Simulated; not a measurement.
# O6AuNa3, a composed functional: a self-consistent calculation at fixed positions

Program: an electronic-structure code (development build), plane waves with its own PAW datasets. The cell is a known structure type with other elements put in, at an estimated volume. It was generated, and needn't be a real material.

## Input

Lengths are in Å, energies in eV and positions fractional. Keys for the starting density, mixing and convergence are left out.

```yaml
crystal:
  lattice:
    - [3.435537, 0.0, 0.0]
    - [-0.097621, 5.236322, 0.0]
    - [-1.474165, -0.086197, 6.441642]
  atoms:
    - { symbol: O, position: [0.13, 0.797, 0.793] }
    - { symbol: O, position: [0.87, 0.203, 0.207] }
    - { symbol: Au, position: [0.0, 0.0, 0.0] }
    - { symbol: Na, position: [0.0, 0.0, 0.5] }
    - { symbol: O, position: [0.162, 0.303, 0.885] }
    - { symbol: O, position: [0.838, 0.697, 0.115] }
    - { symbol: Na, position: [0.39013, 0.47242, 0.23472] }
    - { symbol: Na, position: [0.60987, 0.52758, 0.76528] }
    - { symbol: O, position: [0.484, 0.741, 0.4778] }
    - { symbol: O, position: [0.516, 0.259, 0.5222] }
kpoints:
  mp_grid: { grid: [5, 4, 3], shift: [0.0, 0.5, 0.0] }
magnetization:
  spin_polarized: false
scf:
  occupations: { method: fermi_dirac, width: 0.1328 }
  lower_state_search: "off"
hamiltonian:
  pseudopotentials: { kind: paw }
  xc: { exchange: r2scan, correlation: pbe }
basis:
  ecutwfc: 500
```

## Result

- Free energy: -21023.5289 eV per cell, -2102.3529 eV per atom (its zero depends on the PAW datasets)
- Energy extrapolated to zero smearing: -21023.1990 eV per cell
- Valence electrons: 82
- k-points at the start of the run: 30
- Spin: not polarised

Electrons near each atom are the smooth valence density's integral over a sphere (radii in Å: O 0.95, Au 1.40, Na 1.40). The spheres may overlap, only waves up to 11 Å⁻¹ are summed, and the values aren't ionic charges.

| Atom | Electrons |
|---|---|
| O 1 | 5.61 |
| O 2 | 5.61 |
| Au 3 | 18.77 |
| Na 4 | 8.81 |
| O 5 | 5.58 |
| O 6 | 5.58 |
| Na 7 | 8.83 |
| Na 8 | 8.83 |
| O 9 | 5.35 |
| O 10 | 5.35 |

Long-wave Fourier components of the smooth valence density, as its integral over the cell times exp(-iG·r), in electrons:

| h k l | d, Å | Re | Im |
|---|---|---|---|
| 0 0 1 | 6.442 | 10.3 | 0.00 |
| 0 1 0 | 5.236 | 6.93 | 0.00 |
| 0 1 -1 | 4.090 | 8.23 | 0.00 |
| 0 1 1 | 4.037 | -0.13 | 0.00 |
| 1 0 0 | 3.348 | 10.7 | 0.00 |
| 1 0 -1 | 3.286 | 15.9 | 0.00 |
| 0 0 2 | 3.221 | 7.54 | 0.00 |
| 1 -1 0 | 2.848 | 29.6 | 0.00 |
| 1 -1 -1 | 2.801 | -1.76 | 0.00 |
| 1 1 0 | 2.794 | 26.2 | 0.00 |
| 1 1 -1 | 2.766 | -6.70 | 0.00 |
| 0 1 -2 | 2.760 | 25.7 | 0.00 |
| 1 0 1 | 2.732 | 18.1 | 0.00 |
| 0 1 2 | 2.727 | 27.5 | 0.00 |

This state isn't known to be the ground state.
